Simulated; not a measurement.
# Cd6Si2Y6, a composed functional: a self-consistent calculation at fixed positions

Program: an electronic-structure code (development build), plane waves with its own PAW datasets. The cell is a known structure type with other elements put in, at an estimated volume. It was generated, and needn't be a real material.

## Input

Lengths are in Å, energies in eV and positions fractional. Keys for the starting density, mixing and convergence are left out.

```yaml
crystal:
  lattice:
    - [4.374787, 0.0, 0.0]
    - [-2.187394, 3.788679, 0.0]
    - [0.0, 0.0, 21.434919]
  atoms:
    - { symbol: Cd, position: [0.3333, 0.6667, 0.12724] }
    - { symbol: Cd, position: [0.6666, 0.3333, 0.62724] }
    - { symbol: Cd, position: [0.3333, 0.6667, 0.37276] }
    - { symbol: Cd, position: [0.6667, 0.3334, 0.87276] }
    - { symbol: Si, position: [0.0, 0.0, 0.0] }
    - { symbol: Si, position: [0.0, 0.0, 0.5] }
    - { symbol: "Y", position: [0.3333, 0.6667, 0.57775] }
    - { symbol: "Y", position: [0.6666, 0.3333, 0.07775] }
    - { symbol: "Y", position: [0.3333, 0.6667, 0.92225] }
    - { symbol: "Y", position: [0.6667, 0.3334, 0.42225] }
    - { symbol: Cd, position: [0.3333, 0.6667, 0.75] }
    - { symbol: Cd, position: [0.6666, 0.3333, 0.25] }
    - { symbol: "Y", position: [0.3333, 0.6667, 0.25] }
    - { symbol: "Y", position: [0.6666, 0.3333, 0.75] }
kpoints:
  mp_grid: { grid: [5, 5, 1], shift: [0.0, 0.0, 0.5] }
magnetization:
  spin_polarized: false
scf:
  occupations: { method: fermi_dirac }
  lower_state_search: "off"
hamiltonian:
  pseudopotentials: { kind: paw }
  xc: { exchange: { rpbe: 0.36, b88: 0.64 }, correlation: vwn5 }
basis:
  ecutwfc: 420
```

## Result

- Free energy: -74669.6184 eV per cell, -5333.5442 eV per atom (its zero depends on the PAW datasets)
- Energy extrapolated to zero smearing: -74669.4742 eV per cell
- Valence electrons: 194
- k-points at the start of the run: 13
- Spin: not polarised

Electrons near each atom are the smooth valence density's integral over a sphere (radii in Å: Cd 1.40, Si 1.40, Y 1.40). The spheres may overlap, only waves up to 11 Å⁻¹ are summed, and the values aren't ionic charges.

| Atom | Electrons |
|---|---|
| Cd 1 | 19.06 |
| Cd 2 | 19.07 |
| Cd 3 | 19.07 |
| Cd 4 | 19.06 |
| Si 5 | 3.23 |
| Si 6 | 3.23 |
| Y 7 | 8.98 |
| Y 8 | 8.98 |
| Y 9 | 8.98 |
| Y 10 | 8.98 |
| Cd 11 | 19.17 |
| Cd 12 | 19.17 |
| Y 13 | 9.39 |
| Y 14 | 9.39 |

Long-wave Fourier components of the smooth valence density, as its integral over the cell times exp(-iG·r), in electrons:

| h k l | d, Å | Re | Im |
|---|---|---|---|
| 0 0 2 | 10.717 | -31.0 | 0.00 |
| 0 0 4 | 5.359 | -24.6 | 0.00 |
| 0 1 0 | 3.789 | -62.0 | 0.01 |
| 1 -1 0 | 3.789 | -62.0 | -0.02 |
| 1 0 0 | 3.789 | -62.0 | -0.01 |
| 0 1 1 | 3.731 | 12.2 | 0.00 |
| 0 1 -1 | 3.731 | -12.2 | 0.01 |
| 1 -1 1 | 3.731 | 12.2 | 0.00 |
| 1 -1 -1 | 3.731 | -12.2 | 0.00 |
| 1 0 1 | 3.731 | -12.2 | 0.00 |
| 1 0 -1 | 3.731 | 12.2 | 0.00 |
| 0 0 6 | 3.572 | -58.3 | 0.00 |
| 0 1 2 | 3.572 | 18.4 | -0.01 |
| 0 1 -2 | 3.572 | 18.5 | 0.01 |

This state isn't known to be the ground state.
